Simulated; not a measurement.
# Pb4B4Ca4, r2SCAN: a self-consistent calculation at fixed positions

Program: an electronic-structure code (development build), plane waves with its own PAW datasets. The cell is a known structure type with other elements put in, then strained and with its atoms displaced. It was generated, and needn't be a real material.

## Input

Lengths are in Å, energies in eV and positions fractional. Keys for the starting density, mixing and convergence are left out.

```yaml
crystal:
  lattice:
    - [7.643689, 0.031792, 0.008922]
    - [0.019388, 4.625719, 0.054086]
    - [0.010212, 0.101521, 8.872637]
  atoms:
    - { symbol: Pb, position: [0.260521, 0.2501, 0.384343] }
    - { symbol: Pb, position: [0.234812, 0.751312, 0.885552] }
    - { symbol: Pb, position: [0.758964, 0.252587, 0.115506] }
    - { symbol: Pb, position: [0.734142, 0.751988, 0.608085] }
    - { symbol: B, position: [0.021233, 0.250684, 0.684714] }
    - { symbol: B, position: [0.47996, 0.749698, 0.178641] }
    - { symbol: B, position: [0.525947, 0.24027, 0.82049] }
    - { symbol: B, position: [0.980875, 0.76493, 0.326262] }
    - { symbol: Ca, position: [0.150313, 0.250951, 0.064089] }
    - { symbol: Ca, position: [0.344716, 0.753243, 0.56286] }
    - { symbol: Ca, position: [0.643737, 0.2482, 0.430973] }
    - { symbol: Ca, position: [0.850492, 0.739894, 0.930785] }
kpoints:
  mp_grid: { grid: [3, 4, 2], shift: [0.5, 0.5, 0.0] }
magnetization:
  spin_polarized: false
scf:
  occupations: { method: cold, width: 0.0846 }
  lower_state_search: "off"
hamiltonian:
  pseudopotentials: { kind: paw }
  xc: r2scan
basis:
  ecutwfc: 500
```

## Result

- Free energy: -55581.5769 eV per cell, -4631.7981 eV per atom (its zero depends on the PAW datasets)
- Energy extrapolated to zero smearing: -55581.5787 eV per cell
- Valence electrons: 108
- k-points at the start of the run: 12
- Spin: not polarised

Electrons near each atom are the smooth valence density's integral over a sphere (radii in Å: Pb 1.40, B 1.15, Ca 1.40). The spheres may overlap, only waves up to 11 Å⁻¹ are summed, and the values aren't ionic charges.

| Atom | Electrons |
|---|---|
| Pb 1 | 12.15 |
| Pb 2 | 12.15 |
| Pb 3 | 12.14 |
| Pb 4 | 12.14 |
| B 5 | 1.96 |
| B 6 | 1.96 |
| B 7 | 1.96 |
| B 8 | 1.96 |
| Ca 9 | 8.53 |
| Ca 10 | 8.53 |
| Ca 11 | 8.55 |
| Ca 12 | 8.52 |

Long-wave Fourier components of the smooth valence density, as its integral over the cell times exp(-iG·r), in electrons:

| h k l | d, Å | Re | Im |
|---|---|---|---|
| 0 0 1 | 8.871 | -0.35 | -0.50 |
| 1 0 0 | 7.644 | -0.19 | -0.34 |
| 1 0 1 | 5.797 | 16.5 | 0.66 |
| 1 0 -1 | 5.784 | 16.1 | -0.69 |
| 0 1 0 | 4.625 | 0.08 | -0.02 |
| 0 0 2 | 4.435 | 20.2 | 1.01 |
| 0 1 1 | 4.140 | -30.8 | -0.53 |
| 0 1 -1 | 4.062 | 28.8 | -0.59 |
| 1 1 0 | 3.971 | -0.31 | 0.02 |
| 1 -1 0 | 3.942 | -0.44 | -0.89 |
| 1 0 2 | 3.840 | 20.0 | 0.49 |
| 1 0 -2 | 3.833 | -20.3 | -0.56 |
| 2 0 0 | 3.822 | -38.0 | -1.79 |
| 1 1 1 | 3.654 | 8.48 | -0.64 |

This state isn't known to be the ground state.
